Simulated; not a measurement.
# FeErBe, r2SCAN: a self-consistent calculation at fixed positions

Program: an electronic-structure code (development build), plane waves with its own PAW datasets. The cell is a known structure type with other elements put in, then strained and with its atoms displaced. It was generated, and needn't be a real material.

## Input

Lengths are in Å, energies in eV and positions fractional. Keys for the starting density, mixing and convergence are left out.

```yaml
crystal:
  lattice:
    - [0.006636, 3.009949, 2.964051]
    - [3.049625, -0.009629, 2.980317]
    - [3.05713, 3.03372, -0.017135]
  atoms:
    - { symbol: Fe, position: [0.007597, 0.057961, 0.968356] }
    - { symbol: Er, position: [0.474358, 0.510092, 0.462745] }
    - { symbol: Be, position: [0.282237, 0.229562, 0.245724] }
kpoints:
  mp_grid: { grid: [5, 5, 5], shift: [0.0, 0.0, 0.5] }
magnetization:
  spin_polarized: false
scf:
  occupations: { method: fermi_dirac }
  lower_state_search: standard
hamiltonian:
  pseudopotentials: { kind: paw }
  xc: r2scan
basis:
  ecutwfc: 500
```

## Result

- Free energy: -16673.0036 eV per cell, -5557.6679 eV per atom (its zero depends on the PAW datasets)
- Energy extrapolated to zero smearing: -16672.7926 eV per cell
- Valence electrons: 40
- k-points at the start of the run: 63
- Spin: not polarised

Electrons near each atom are the smooth valence density's integral over a sphere (radii in Å: Fe 1.40, Er 1.40, Be 1.31). The spheres may overlap, only waves up to 11 Å⁻¹ are summed, and the values aren't ionic charges.

| Atom | Electrons |
|---|---|
| Fe 1 | 15.44 |
| Er 2 | 20.08 |
| Be 3 | 1.96 |

Long-wave Fourier components of the smooth valence density, as its integral over the cell times exp(-iG·r), in electrons:

| h k l | d, Å | Re | Im |
|---|---|---|---|
| 0 0 1 | 3.504 | -3.28 | -2.08 |
| 0 1 0 | 3.493 | -4.13 | -4.28 |
| 1 1 1 | 3.478 | -2.80 | -7.00 |
| 1 0 0 | 3.468 | -3.44 | -3.94 |
| 0 1 1 | 3.050 | 25.2 | 0.46 |
| 1 0 1 | 3.026 | 24.2 | 7.46 |
| 1 1 0 | 2.981 | 24.2 | -3.15 |
| 1 1 2 | 2.153 | 18.4 | 5.80 |
| 1 -1 0 | 2.143 | 19.4 | 5.21 |
| 0 1 -1 | 2.135 | 18.1 | -7.98 |
| 1 0 -1 | 2.132 | 19.6 | -2.98 |
| 1 2 1 | 2.131 | 18.1 | -1.98 |
| 2 1 1 | 2.112 | 18.1 | 2.85 |
| 0 1 2 | 1.838 | -0.78 | -3.51 |

This state isn't known to be the ground state.
